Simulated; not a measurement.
# Pt2Ir2Ba, a composed functional: a self-consistent calculation at fixed positions

Program: an electronic-structure code (development build), plane waves with its own PAW datasets. The cell is a known structure type with other elements put in, at an estimated volume. It was generated, and needn't be a real material.

## Input

Lengths are in Å, energies in eV and positions fractional. Keys for the starting density, mixing and convergence are left out.

```yaml
crystal:
  lattice:
    - [0.0, 3.915497, 0.0]
    - [3.915497, 0.0, 0.0]
    - [1.957749, 1.957749, -6.237409]
  atoms:
    - { symbol: Pt, position: [0.3523, 0.3523, 0.2954] }
    - { symbol: Pt, position: [0.6477, 0.6477, 0.7046] }
    - { symbol: Ir, position: [0.75, 0.25, 0.5] }
    - { symbol: Ir, position: [0.25, 0.75, 0.5] }
    - { symbol: Ba, position: [0.0, 0.0, 0.0] }
kpoints:
  mp_grid: { grid: [5, 5, 3], shift: [0.0, 0.0, 0.0] }
magnetization:
  spin_polarized: false
scf:
  occupations: { method: fermi_dirac, width: 0.0734 }
  lower_state_search: "off"
hamiltonian:
  pseudopotentials: { kind: paw }
  xc: { exchange: rpw86, correlation: lyp }
basis:
  ecutwfc: 420
```

## Result

- Free energy: -55163.9871 eV per cell, -11032.7974 eV per atom (its zero depends on the PAW datasets)
- Energy extrapolated to zero smearing: -55163.9173 eV per cell
- Valence electrons: 80
- k-points at the start of the run: 24
- Spin: not polarised

Electrons near each atom are the smooth valence density's integral over a sphere (radii in Å: Pt 1.40, Ir 1.40, Ba 1.40). The spheres may overlap, only waves up to 11 Å⁻¹ are summed, and the values aren't ionic charges.

| Atom | Electrons |
|---|---|
| Pt 1 | 17.81 |
| Pt 2 | 17.81 |
| Ir 3 | 16.78 |
| Ir 4 | 16.78 |
| Ba 5 | 7.47 |

Long-wave Fourier components of the smooth valence density, as its integral over the cell times exp(-iG·r), in electrons:

| h k l | d, Å | Re | Im |
|---|---|---|---|
| 0 0 1 | 6.237 | -31.0 | 0.00 |
| 0 1 0 | 3.736 | -10.6 | 0.00 |
| 1 0 0 | 3.736 | -10.6 | 0.00 |
| 0 1 1 | 3.736 | -10.6 | 0.00 |
| 1 0 1 | 3.736 | -10.6 | 0.00 |
| 0 0 2 | 3.119 | 5.27 | 0.00 |
| 0 1 2 | 2.851 | 22.4 | 0.00 |
| 0 1 -1 | 2.851 | 22.4 | 0.00 |
| 1 0 2 | 2.851 | 22.4 | 0.00 |
| 1 0 -1 | 2.851 | 22.4 | 0.00 |
| 1 -1 0 | 2.769 | 4.65 | 0.00 |
| 1 1 1 | 2.769 | 4.65 | 0.00 |
| 1 1 0 | 2.531 | 13.8 | 0.00 |
| 1 -1 1 | 2.531 | 13.8 | 0.00 |

This state isn't known to be the ground state.
